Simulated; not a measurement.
# Y3O18Ba6Nb3, PBE: a self-consistent calculation at fixed positions

Program: an electronic-structure code (development build), plane waves with its own PAW datasets. The cell is a slab in vacuum. It was generated, and needn't be a real material.

## Input

Lengths are in Å, energies in eV and positions fractional. Keys for the starting density, mixing and convergence are left out.

```yaml
crystal:
  lattice:
    - [5.900616, 0.0, 0.0]
    - [2.752407, 5.195198, 0.0]
    - [0.0, 0.0, 30.3193211]
  atoms:
    - { symbol: "Y", position: [0.203431, 0.216041, 0.36248643] }
    - { symbol: "Y", position: [0.544068, 0.594675, 0.52270359] }
    - { symbol: "Y", position: [0.904666, 0.907119, 0.67434235] }
    - { symbol: O, position: [0.5651, 0.024746, 0.40376176] }
    - { symbol: O, position: [0.925783, 0.402131, 0.56084433] }
    - { symbol: O, position: [0.254109, 0.750263, 0.7170517] }
    - { symbol: O, position: [0.404262, 0.392555, 0.31989831] }
    - { symbol: O, position: [0.71835, 0.76132, 0.47843068] }
    - { symbol: O, position: [0.08171, 0.089183, 0.63376286] }
    - { symbol: O, position: [0.813768, 0.427616, 0.31920994] }
    - { symbol: O, position: [0.197233, 0.750039, 0.47677827] }
    - { symbol: O, position: [0.54073, 0.081566, 0.6360563] }
    - { symbol: O, position: [0.012849, 0.061099, 0.39943477] }
    - { symbol: O, position: [0.386721, 0.372073, 0.56059688] }
    - { symbol: O, position: [0.727942, 0.75648, 0.71607437] }
    - { symbol: O, position: [0.037751, 0.591869, 0.40772421] }
    - { symbol: O, position: [0.363761, 0.95467, 0.56459255] }
    - { symbol: O, position: [0.725505, 0.282934, 0.71784054] }
    - { symbol: O, position: [0.37189, 0.862154, 0.31840782] }
    - { symbol: O, position: [0.731219, 0.20508, 0.47609572] }
    - { symbol: O, position: [0.105033, 0.552479, 0.63439725] }
    - { symbol: Ba, position: [0.559139, 0.554149, 0.4019275] }
    - { symbol: Ba, position: [0.881268, 0.923691, 0.56167302] }
    - { symbol: Ba, position: [0.240259, 0.27685, 0.71965072] }
    - { symbol: Ba, position: [0.891759, 0.877775, 0.32000791] }
    - { symbol: Ba, position: [0.231904, 0.230007, 0.47867314] }
    - { symbol: Ba, position: [0.569517, 0.587435, 0.63560376] }
    - { symbol: Nb, position: [0.537144, 0.545051, 0.28034929] }
    - { symbol: Nb, position: [0.884809, 0.880381, 0.44200878] }
    - { symbol: Nb, position: [0.196256, 0.268911, 0.59415488] }
kpoints:
  mp_grid: { grid: [4, 4, 1], shift: [0.0, 0.5, 0.0] }
magnetization:
  spin_polarized: false
scf:
  occupations: { method: fermi_dirac }
  lower_state_search: "off"
hamiltonian:
  pseudopotentials: { kind: paw }
  xc: pbe
efield:
  axis: 3
  dipole_correction: true
  amplitude: -0.078
basis:
  ecutwfc: 420
```

## Result

- Free energy: -71144.2193 eV per cell, -2371.4740 eV per atom (its zero depends on the PAW datasets)
- Energy extrapolated to zero smearing: -71143.9190 eV per cell
- Valence electrons: 240
- k-points at the start of the run: 8
- Spin: not polarised

Electrons near each atom are the smooth valence density's integral over a sphere (radii in Å: Y 1.40, O 0.95, Ba 1.40, Nb 1.40). The spheres may overlap, only waves up to 11 Å⁻¹ are summed, and the values aren't ionic charges.

| Atom | Electrons |
|---|---|
| Y 1 | 9.14 |
| Y 2 | 9.09 |
| Y 3 | 9.32 |
| O 4 | 5.71 |
| O 5 | 5.90 |
| O 6 | 5.42 |
| O 7 | 5.71 |
| O 8 | 5.84 |
| O 9 | 5.76 |
| O 10 | 5.71 |
| O 11 | 5.74 |
| O 12 | 5.66 |
| O 13 | 5.76 |
| O 14 | 5.83 |
| O 15 | 5.46 |
| O 16 | 5.80 |
| O 17 | 5.80 |
| O 18 | 5.38 |
| O 19 | 5.66 |
| O 20 | 5.70 |
| O 21 | 5.76 |
| Ba 22 | 7.38 |
| Ba 23 | 7.39 |
| Ba 24 | 7.30 |
| Ba 25 | 7.35 |
| Ba 26 | 7.39 |
| Ba 27 | 7.38 |
| Nb 28 | 11.88 |
| Nb 29 | 12.69 |
| Nb 30 | 13.22 |

Long-wave Fourier components of the smooth valence density, as the integral over the cell of the density times exp(-iG·r), in electrons:

| h k l | d, Å | Re | Im |
|---|---|---|---|
| 0 0 1 | 30.319 | -160 | 6.68 |
| 0 0 2 | 15.160 | 13.7 | -2.72 |
| 0 0 3 | 10.106 | 47.7 | -3.71 |
| 0 0 4 | 7.580 | -11.8 | 1.03 |
| 0 0 5 | 6.064 | -19.9 | 2.70 |
| 1 0 0 | 5.214 | -0.11 | -1.18 |
| 0 1 0 | 5.195 | -0.48 | 1.31 |
| 1 0 1 | 5.139 | 0.74 | 12.4 |
| 1 0 -1 | 5.139 | -10.6 | -8.75 |
| 0 1 1 | 5.121 | 0.39 | 8.99 |
| 0 1 -1 | 5.121 | -10.4 | -8.23 |
| 0 0 6 | 5.053 | -2.28 | 6.24 |
| 1 1 0 | 5.046 | 0.39 | 2.43 |
| 1 1 1 | 4.978 | -1.52 | -15.4 |

This state isn't known to be the ground state.
